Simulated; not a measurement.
# Lu2Si2O7, BLYP: a self-consistent calculation at fixed positions

Program: an electronic-structure code (development build), plane waves with its own PAW datasets. The cell is a slab in vacuum. It was generated, and needn't be a real material.

## Input

Lengths are in Å, energies in eV and positions fractional. Keys for the starting density, mixing and convergence are left out.

```yaml
crystal:
  lattice:
    - [5.272388, 0.0, 0.0]
    - [1.383437, 5.338347, 0.0]
    - [0.0, 0.0, 20.94358089]
  atoms:
    - { symbol: Lu, position: [0.214874, 0.42013, 0.53313383] }
    - { symbol: Lu, position: [0.601589, 0.806297, 0.53410977] }
    - { symbol: Si, position: [0.74995, 0.261454, 0.44667872] }
    - { symbol: Si, position: [0.211471, 0.791612, 0.40585228] }
    - { symbol: O, position: [0.986102, 0.021277, 0.42742153] }
    - { symbol: O, position: [0.501589, 0.538326, 0.59414772] }
    - { symbol: O, position: [0.333002, 0.681931, 0.47191932] }
    - { symbol: O, position: [0.861478, 0.463457, 0.48603729] }
    - { symbol: O, position: [0.276133, 0.066218, 0.58184589] }
    - { symbol: O, position: [0.976598, 0.759053, 0.57991455] }
    - { symbol: O, position: [0.561797, 0.168079, 0.48845595] }
kpoints:
  mp_grid: { grid: [4, 4, 1], shift: [0.0, 0.0, 0.0] }
magnetization:
  spin_polarized: false
scf:
  occupations: { method: fermi_dirac }
  lower_state_search: "off"
hamiltonian:
  pseudopotentials: { kind: paw }
  xc: blyp
efield:
  axis: 3
  dipole_correction: true
  amplitude: 0.177
basis:
  ecutwfc: 420
```

## Result

- Free energy: -34779.8116 eV per cell, -3161.8011 eV per atom (its zero depends on the PAW datasets)
- Energy extrapolated to zero smearing: -34779.6754 eV per cell
- Valence electrons: 100
- k-points at the start of the run: 10
- Spin: not polarised

Electrons near each atom are the smooth valence density's integral over a sphere (radii in Å: Lu 1.40, Si 1.40, O 0.95). The spheres may overlap, only waves up to 11 Å⁻¹ are summed, and the values aren't ionic charges.

| Atom | Electrons |
|---|---|
| Lu 1 | 23.32 |
| Lu 2 | 23.28 |
| Si 3 | 6.71 |
| Si 4 | 5.46 |
| O 5 | 5.99 |
| O 6 | 5.48 |
| O 7 | 5.94 |
| O 8 | 5.90 |
| O 9 | 5.48 |
| O 10 | 5.47 |
| O 11 | 5.97 |

Long-wave Fourier components of the smooth valence density, as its integral over the cell times exp(-iG·r), in electrons:

| h k l | d, Å | Re | Im |
|---|---|---|---|
| 0 0 1 | 20.944 | -93.7 | 11.6 |
| 0 0 2 | 10.472 | 76.7 | -21.2 |
| 0 0 3 | 6.981 | -54.2 | 27.4 |
| 0 1 0 | 5.338 | -10.5 | 12.9 |
| 0 0 4 | 5.236 | 31.8 | -29.4 |
| 0 1 1 | 5.173 | 6.88 | -16.2 |
| 0 1 -1 | 5.173 | 14.2 | -6.97 |
| 1 0 0 | 5.104 | -11.7 | -10.8 |
| 1 0 1 | 4.959 | 14.6 | 4.00 |
| 1 0 -1 | 4.959 | 8.46 | 15.4 |
| 0 1 2 | 4.756 | -3.82 | 16.3 |
| 0 1 -2 | 4.756 | -17.7 | 0.23 |
| 1 0 2 | 4.588 | -17.0 | 3.25 |
| 1 0 -2 | 4.588 | -5.31 | -16.6 |

This state isn't known to be the ground state.
